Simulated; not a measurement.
# Pb2Bi2Cl2O4, a composed functional: a self-consistent calculation at fixed positions

Program: an electronic-structure code (development build), plane waves with its own PAW datasets. The cell is a crystal's, with a point defect. It was generated, and needn't be a real material.

## Input

Lengths are in Å, energies in eV and positions fractional. Keys for the starting density, mixing and convergence are left out.

```yaml
crystal:
  lattice:
    - [-5.737582, -0.032885, 0.023117]
    - [-0.032581, -5.617857, 0.038307]
    - [2.843268, -0.026245, 6.364365]
  atoms:
    - { symbol: Pb, position: [0.411109, 0.721882, 0.790448] }
    - { symbol: Pb, position: [0.566604, 0.245726, 0.176903] }
    - { symbol: Bi, position: [0.117988, 0.732989, 0.220793] }
    - { symbol: Bi, position: [0.844472, 0.275423, 0.800039] }
    - { symbol: Cl, position: [0.752317, 0.783928, 0.474515] }
    - { symbol: O, position: [0.287691, 0.271645, 0.495653] }
    - { symbol: O, position: [0.763992, 0.971327, 0.024068] }
    - { symbol: O, position: [0.160744, 0.54214, 0.955541] }
    - { symbol: O, position: [0.254322, 0.963512, 0.978527] }
    - { symbol: Cl, position: [0.760038, 0.496169, 0.019565] }
kpoints:
  mp_grid: { grid: [2, 2, 2], shift: [0, 0, 0] }
magnetization:
  spin_polarized: false
scf:
  occupations: { method: gaussian, width: 0.0818 }
hamiltonian:
  pseudopotentials: { kind: paw }
  xc:
    exchange: pbe
    correlation: pbe
    exx: { coeff: 0.148, omega: 0.25 }
basis:
  ecutwfc: 420
```

## Result

The hybrid ran on the mesh above. Its free energy and density were then corrected to a 4×3×3 mesh, by adding the change that a PBE run showed between the two meshes.

- Free energy: -53034.4904 eV per cell, -5303.4490 eV per atom (its zero depends on the PAW datasets)
- Valence electrons: 96
- k-points at the start of the run: 8
- Spin: not polarised

Electrons near each atom are the smooth valence density's integral over a sphere (radii in Å: Pb 1.40, Bi 1.40, Cl 1.28, O 0.95). The spheres may overlap, only waves up to 11 Å⁻¹ are summed, and the values aren't ionic charges.

| Atom | Electrons |
|---|---|
| Pb 1 | 12.01 |
| Pb 2 | 12.00 |
| Bi 3 | 12.62 |
| Bi 4 | 12.76 |
| Cl 5 | 6.18 |
| O 6 | 5.35 |
| O 7 | 5.60 |
| O 8 | 5.64 |
| O 9 | 5.55 |
| Cl 10 | 6.89 |

Long-wave Fourier components of the smooth valence density, as the integral over the cell of the density times exp(-iG·r), in electrons:

| h k l | d, Å | Re | Im |
|---|---|---|---|
| 0 0 1 | 6.375 | 25.0 | 0.09 |
| 0 1 0 | 5.617 | -4.35 | 3.49 |
| 1 0 0 | 5.247 | -1.88 | 1.19 |
| 1 0 -1 | 5.216 | 4.52 | 4.36 |
| 0 1 1 | 4.243 | 1.13 | -2.77 |
| 0 1 -1 | 4.187 | -2.49 | 4.09 |
| 1 1 0 | 3.866 | 12.0 | 6.30 |
| 1 1 -1 | 3.832 | -13.3 | -5.80 |
| 1 -1 -1 | 3.813 | 5.48 | 0.22 |
| 1 -1 0 | 3.804 | -17.5 | -2.72 |
| 1 0 1 | 3.428 | -0.11 | 1.26 |
| 1 0 -2 | 3.402 | -0.73 | -3.42 |
| 0 0 2 | 3.188 | -1.19 | 2.37 |
| 1 1 1 | 2.950 | 33.9 | 3.07 |

This state isn't known to be the ground state.
